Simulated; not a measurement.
# Se4TiZr, a composed functional: a self-consistent calculation at fixed positions

Program: an electronic-structure code (development build), plane waves with its own PAW datasets. The cell matches entry 1523424 of the Crystallography Open Database, at 0.993 times its volume per atom.

## Input

Lengths are in Å, energies in eV and positions fractional. Keys for the starting density, mixing and convergence are left out.

```yaml
crystal:
  lattice:
    - [6.085393, 0.0, 0.0]
    - [0.0, 3.660214, 0.0]
    - [0.0, 0.0, 6.185154]
  atoms:
    - { symbol: Se, position: [0.25, 0.0, 0.33] }
    - { symbol: Se, position: [0.75, 0.0, 0.67] }
    - { symbol: Ti, position: [0.0, 0.0, 0.0], spin: 1.0 }
    - { symbol: Se, position: [0.25, 0.5, 0.83] }
    - { symbol: Se, position: [0.75, 0.5, 0.17] }
    - { symbol: Zr, position: [0.0, 0.5, 0.5] }
kpoints:
  mp_grid: { grid: [2, 3, 2], shift: [0, 0, 0] }
magnetization:
  spin_polarized: true
scf:
  occupations: { method: cold, width: 0.0261 }
hamiltonian:
  pseudopotentials: { kind: paw }
  xc: { preset: r2scan0, exx: 0.123 }
basis:
  ecutwfc: 500
```

## Result

The hybrid ran on the mesh above. Its free energy and density were then corrected to a 3×5×3 mesh, by adding the change that an r2SCAN run showed between the two meshes.

- Free energy: -28617.7851 eV per cell, -4769.6309 eV per atom (its zero depends on the PAW datasets)
- Valence electrons: 88
- k-points at the start of the run: 8
- Spin: collinear, with every site's spin moment under 0.01 μB

Electrons near each atom are the smooth valence density's integral over a sphere (radii in Å: Se 1.40, Ti 1.40, Zr 1.40). The spheres may overlap, only waves up to 11 Å⁻¹ are summed, and the values aren't ionic charges.

| Atom | Electrons |
|---|---|
| Se 1 | 15.22 |
| Se 2 | 15.22 |
| Ti 3 | 10.80 |
| Se 4 | 15.17 |
| Se 5 | 15.17 |
| Zr 6 | 10.17 |

Long-wave Fourier components of the smooth valence density, as its integral over the cell times exp(-iG·r), in electrons:

| h k l | d, Å | Re | Im |
|---|---|---|---|
| 0 0 1 | 6.185 | 0.52 | 0.00 |
| 1 0 0 | 6.085 | 19.9 | 0.00 |
| 1 0 1 | 4.338 | 0.81 | 0.00 |
| 1 0 -1 | 4.338 | 0.89 | 0.00 |
| 0 1 0 | 3.660 | 1.07 | 0.00 |
| 0 1 1 | 3.150 | -8.14 | 0.00 |
| 0 1 -1 | 3.150 | -8.14 | 0.00 |
| 1 1 0 | 3.137 | 1.27 | 0.00 |
| 1 -1 0 | 3.137 | 1.27 | 0.00 |
| 0 0 2 | 3.093 | -10.5 | 0.00 |
| 2 0 0 | 3.043 | -30.9 | 0.00 |
| 1 1 1 | 2.797 | -24.5 | 0.00 |
| 1 1 -1 | 2.797 | 48.6 | 0.00 |
| 1 -1 1 | 2.797 | -24.5 | 0.00 |

This state isn't known to be the ground state.
